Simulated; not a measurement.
# Cs2H6B6, a composed functional: a self-consistent calculation at fixed positions

Program: an electronic-structure code (development build), plane waves with its own PAW datasets. The cell is disordered. It was generated, and needn't be a real material.

## Input

Lengths are in Å, energies in eV and positions fractional. Keys for the starting density, mixing and convergence are left out.

```yaml
crystal:
  lattice:
    - [6.825329, 0.668778, 0.202818]
    - [0.237646, 6.366711, 0.4524]
    - [0.265385, 0.092145, 5.355408]
  atoms:
    - { symbol: Cs, position: [0.767656, 0.278737, 0.483121] }
    - { symbol: Cs, position: [0.613118, 0.822953, 0.023767] }
    - { symbol: H, position: [0.104042, 0.965444, 0.380909] }
    - { symbol: H, position: [0.432308, 0.471967, 0.82591] }
    - { symbol: H, position: [0.204409, 0.996723, 0.049622] }
    - { symbol: H, position: [0.04146, 0.074429, 0.900499] }
    - { symbol: H, position: [0.968611, 0.984618, 0.141483] }
    - { symbol: H, position: [0.603375, 0.707304, 0.538126] }
    - { symbol: B, position: [0.31122, 0.23907, 0.894228] }
    - { symbol: B, position: [0.892962, 0.746505, 0.507477] }
    - { symbol: B, position: [0.231617, 0.193125, 0.361618] }
    - { symbol: B, position: [0.242716, 0.519944, 0.604071] }
    - { symbol: B, position: [0.352197, 0.451476, 0.169249] }
    - { symbol: B, position: [0.018208, 0.402631, 0.918381] }
kpoints:
  mp_grid: { grid: [3, 3, 4], shift: [0.5, 0.5, 0.5] }
magnetization:
  spin_polarized: false
scf:
  occupations: { method: fermi_dirac, width: 0.0698 }
  lower_state_search: "off"
hamiltonian:
  pseudopotentials: { kind: paw }
  xc:
    exchange: { pbe: { weight: 1.0, kappa: 1.114, mu: 0.196 } }
    correlation: pbe
basis:
  ecutwfc: 420
```

## Result

- Free energy: -12310.2123 eV per cell, -879.3009 eV per atom (its zero depends on the PAW datasets)
- Energy extrapolated to zero smearing: -12310.1770 eV per cell
- Valence electrons: 42
- k-points at the start of the run: 18
- Spin: not polarised

Electrons near each atom are the smooth valence density's integral over a sphere (radii in Å: Cs 1.40, H 0.66, B 1.15). The spheres may overlap, only waves up to 11 Å⁻¹ are summed, and the values aren't ionic charges.

| Atom | Electrons |
|---|---|
| Cs 1 | 6.72 |
| Cs 2 | 6.72 |
| H 3 | 0.51 |
| H 4 | 0.53 |
| H 5 | 0.51 |
| H 6 | 0.49 |
| H 7 | 0.51 |
| H 8 | 0.54 |
| B 9 | 2.28 |
| B 10 | 1.97 |
| B 11 | 2.12 |
| B 12 | 2.07 |
| B 13 | 2.22 |
| B 14 | 2.12 |

Long-wave Fourier components of the smooth valence density, as its integral over the cell times exp(-iG·r), in electrons:

| h k l | d, Å | Re | Im |
|---|---|---|---|
| 1 0 0 | 6.781 | -0.94 | 2.08 |
| 0 1 0 | 6.308 | -1.79 | -4.08 |
| 0 0 1 | 5.328 | 0.34 | -1.32 |
| 1 1 0 | 4.950 | -3.35 | -1.27 |
| 1 -1 0 | 4.345 | 4.55 | 5.65 |
| 1 0 1 | 4.338 | -3.97 | -3.01 |
| 0 1 1 | 4.240 | 3.21 | 1.72 |
| 1 0 -1 | 4.056 | -4.33 | -3.85 |
| 0 1 -1 | 3.919 | 2.76 | 6.44 |
| 1 1 1 | 3.850 | -8.24 | -3.23 |
| 1 1 -1 | 3.438 | -5.85 | -0.46 |
| 2 0 0 | 3.390 | -4.19 | -0.88 |
| 1 -1 -1 | 3.385 | 4.73 | 5.92 |
| 1 -1 1 | 3.350 | 3.45 | 2.65 |

This state isn't known to be the ground state.
